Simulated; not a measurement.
# O6B2Tl6, a composed functional: a self-consistent calculation at fixed positions

Program: an electronic-structure code (development build), plane waves with its own PAW datasets. The cell is a known structure type with other elements put in, at an estimated volume, with no exact symmetry. It was generated, and needn't be a real material.

## Input

Lengths are in Å, energies in eV and positions fractional. Keys for the starting density, mixing and convergence are left out.

```yaml
crystal:
  lattice:
    - [8.85536646, -0.06916055, -0.01667542]
    - [-4.48757827, 8.3899558, -0.02258365]
    - [-0.00678724, -0.01453214, 3.70311464]
  atoms:
    - { symbol: O, position: [0.568937, 0.16052, 0.24194] }
    - { symbol: O, position: [0.409461, 0.571109, 0.739389] }
    - { symbol: O, position: [0.847024, 0.417374, 0.243855] }
    - { symbol: O, position: [0.426171, 0.840989, 0.753747] }
    - { symbol: O, position: [0.581245, 0.423172, 0.261243] }
    - { symbol: O, position: [0.16953, 0.591132, 0.747723] }
    - { symbol: B, position: [0.67301, 0.339968, 0.247502] }
    - { symbol: B, position: [0.331825, 0.667412, 0.735744] }
    - { symbol: Tl, position: [0.293848, 0.354376, 0.269353] }
    - { symbol: Tl, position: [0.93974, 0.297757, 0.742893] }
    - { symbol: Tl, position: [0.650872, 0.947225, 0.2596] }
    - { symbol: Tl, position: [0.708274, 0.650331, 0.752973] }
    - { symbol: Tl, position: [0.057752, 0.69916, 0.231931] }
    - { symbol: Tl, position: [0.355985, 0.063468, 0.764052] }
kpoints:
  mp_grid: { grid: [3, 2, 5], shift: [0.5, 0.5, 0.0] }
magnetization:
  spin_polarized: false
scf:
  occupations: { method: fermi_dirac }
  lower_state_search: "off"
hamiltonian:
  pseudopotentials: { kind: paw }
  xc: { exchange: { slater: 0.72, b88: 0.28 }, correlation: vwn5 }
basis:
  ecutwfc: 420
```

## Result

- Free energy: -71294.1161 eV per cell, -5092.4369 eV per atom (its zero depends on the PAW datasets)
- Energy extrapolated to zero smearing: -71294.1160 eV per cell
- Valence electrons: 120
- k-points at the start of the run: 15
- Spin: not polarised

Electrons near each atom are the smooth valence density's integral over a sphere (radii in Å: O 0.95, B 1.15, Tl 1.40). The spheres may overlap, only waves up to 11 Å⁻¹ are summed, and the values aren't ionic charges.

| Atom | Electrons |
|---|---|
| O 1 | 5.70 |
| O 2 | 5.79 |
| O 3 | 5.83 |
| O 4 | 5.73 |
| O 5 | 5.80 |
| O 6 | 5.92 |
| B 7 | 4.97 |
| B 8 | 5.57 |
| Tl 9 | 11.23 |
| Tl 10 | 11.20 |
| Tl 11 | 11.20 |
| Tl 12 | 11.20 |
| Tl 13 | 11.21 |
| Tl 14 | 11.21 |

Long-wave Fourier components of the smooth valence density, as the integral over the cell of the density times exp(-iG·r), in electrons:

| h k l | d, Å | Re | Im |
|---|---|---|---|
| 0 1 0 | 8.354 | -16.1 | -0.47 |
| 1 -1 0 | 7.873 | -15.9 | 0.25 |
| 1 0 0 | 7.776 | -15.2 | -0.27 |
| 1 -2 0 | 4.747 | -12.2 | -0.03 |
| 1 1 0 | 4.683 | -13.9 | 1.55 |
| 2 -1 0 | 4.427 | -12.7 | 0.42 |
| 0 2 0 | 4.177 | -1.63 | -0.99 |
| 2 -2 0 | 3.937 | -1.21 | -0.41 |
| 2 0 0 | 3.888 | -2.19 | 1.61 |
| 0 0 1 | 3.703 | -0.37 | 0.13 |
| 0 1 -1 | 3.395 | 13.4 | 1.06 |
| 0 1 1 | 3.376 | -10.9 | 1.47 |
| 1 0 -1 | 3.352 | -10.8 | 0.54 |
| 1 -1 1 | 3.351 | -13.3 | -2.60 |

This state isn't known to be the ground state.
